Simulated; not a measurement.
# S, PBE: a self-consistent calculation at fixed positions

Program: an electronic-structure code (development build), plane waves with its own PAW datasets. The system is an isolated atom, molecule or cluster in a periodic box.

## Input

Lengths are in Å, energies in eV and positions fractional. Keys for the starting density, mixing and convergence are left out.

```yaml
crystal:
  lattice:
    - [5.44388, 0.0, 0.0]
    - [0.0, 7.732213, 0.0]
    - [0.0, 0.0, 6.425476]
  atoms:
    - { symbol: S, position: [0.550704, 0.955558, 0.755925] }
kpoints:
  mp_grid: { grid: [1, 1, 1], shift: [0.0, 0.0, 0.0] }
magnetization:
  spin_polarized: false
scf:
  occupations: { method: fermi_dirac }
  lower_state_search: "off"
hamiltonian:
  pseudopotentials: { kind: paw }
  xc: pbe
basis:
  ecutwfc: 420
```

## Result

- Free energy: -898.2646 eV per cell, -898.2646 eV per atom (its zero depends on the PAW datasets)
- Energy extrapolated to zero smearing: -898.0740 eV per cell
- Valence electrons: 6
- k-points at the start of the run: 1
- Spin: not polarised

Electrons near each atom are the smooth valence density's integral over a sphere (radii in Å: S 1.32). The spheres may overlap, only waves up to 11 Å⁻¹ are summed, and the values aren't ionic charges.

| Atom | Electrons |
|---|---|
| S 1 | 4.71 |

Long-wave Fourier components of the smooth valence density, as its integral over the cell times exp(-iG·r), in electrons:

| h k l | d, Å | Re | Im |
|---|---|---|---|
| 0 1 0 | 7.732 | 5.01 | 1.44 |
| 0 0 1 | 6.426 | 0.18 | 4.91 |
| 1 0 0 | 5.444 | -4.35 | 1.43 |
| 0 1 1 | 4.942 | -1.03 | 4.17 |
| 0 1 -1 | 4.942 | 1.34 | -4.08 |
| 1 1 0 | 4.451 | -4.00 | 0.16 |
| 1 -1 0 | 4.451 | -3.31 | 2.25 |
| 1 0 1 | 4.154 | -1.32 | -3.54 |
| 1 0 -1 | 4.154 | 1.05 | 3.63 |
| 0 2 0 | 3.866 | 2.95 | 1.84 |
| 1 1 1 | 3.659 | -0.25 | -3.30 |
| 1 1 -1 | 3.659 | 0.01 | 3.31 |
| 1 -1 1 | 3.659 | -1.96 | -2.67 |
| 1 -1 -1 | 3.659 | 1.76 | 2.80 |

This state isn't known to be the ground state.
